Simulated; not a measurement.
# O6VReSr2, r2SCAN: a self-consistent calculation at fixed positions

Program: an electronic-structure code (development build), plane waves with its own PAW datasets. The cell is a known structure type with other elements put in, at an estimated volume. It was generated, and needn't be a real material.

## Input

Lengths are in Å, energies in eV and positions fractional. Keys for the starting density, mixing and convergence are left out.

```yaml
crystal:
  lattice:
    - [0.0, 5.59355269, 0.0]
    - [5.59355269, 0.0, 0.0]
    - [2.79677584, 2.79677584, -3.9975639]
  atoms:
    - { symbol: O, position: [0.2282, 0.2897, 0.0] }
    - { symbol: O, position: [0.2897, 0.7718, 0.0] }
    - { symbol: O, position: [0.7718, 0.7103, 0.0] }
    - { symbol: O, position: [0.7103, 0.2282, 0.0] }
    - { symbol: V, position: [0.0, 0.0, 0.0] }
    - { symbol: Re, position: [0.5, 0.5, 0.0] }
    - { symbol: Sr, position: [0.75, 0.25, 0.5] }
    - { symbol: Sr, position: [0.25, 0.75, 0.5] }
    - { symbol: O, position: [0.2575, 0.2575, 0.485] }
    - { symbol: O, position: [0.7425, 0.7425, 0.515] }
kpoints:
  mp_grid: { grid: [4, 4, 5], shift: [0.5, 0.5, 0.5] }
magnetization:
  spin_polarized: false
scf:
  occupations: { method: fermi_dirac }
  lower_state_search: "off"
hamiltonian:
  pseudopotentials: { kind: paw }
  xc: r2scan
basis:
  ecutwfc: 500
```

## Result

- Free energy: -24329.9077 eV per cell, -2432.9908 eV per atom (its zero depends on the PAW datasets)
- Energy extrapolated to zero smearing: -24329.8271 eV per cell
- Valence electrons: 84
- k-points at the start of the run: 40
- Spin: not polarised

Electrons near each atom are the smooth valence density's integral over a sphere (radii in Å: O 0.95, V 1.40, Re 1.40, Sr 1.40). The spheres may overlap, only waves up to 11 Å⁻¹ are summed, and the values aren't ionic charges.

| Atom | Electrons |
|---|---|
| O 1 | 5.78 |
| O 2 | 5.78 |
| O 3 | 5.78 |
| O 4 | 5.78 |
| V 5 | 12.47 |
| Re 6 | 14.72 |
| Sr 7 | 8.03 |
| Sr 8 | 8.03 |
| O 9 | 5.77 |
| O 10 | 5.77 |

Long-wave Fourier components of the smooth valence density, as its integral over the cell times exp(-iG·r), in electrons:

| h k l | d, Å | Re | Im |
|---|---|---|---|
| 0 1 0 | 4.583 | -2.44 | 0.00 |
| 0 1 1 | 4.583 | -2.44 | 0.00 |
| 1 0 0 | 4.583 | -2.44 | 0.00 |
| 1 0 1 | 4.583 | -2.44 | 0.00 |
| 0 0 1 | 3.998 | 18.1 | 0.00 |
| 1 -1 0 | 3.955 | 17.3 | 0.00 |
| 1 1 1 | 3.955 | 17.3 | 0.00 |
| 1 1 2 | 2.812 | 14.7 | 0.00 |
| 1 -1 1 | 2.812 | 14.7 | 0.00 |
| 1 -1 -1 | 2.812 | 14.7 | 0.00 |
| 1 1 0 | 2.812 | 14.7 | 0.00 |
| 0 2 1 | 2.797 | 16.5 | 0.00 |
| 2 0 1 | 2.797 | 16.5 | 0.00 |
| 0 1 2 | 2.406 | 0.94 | 0.00 |

This state isn't known to be the ground state.
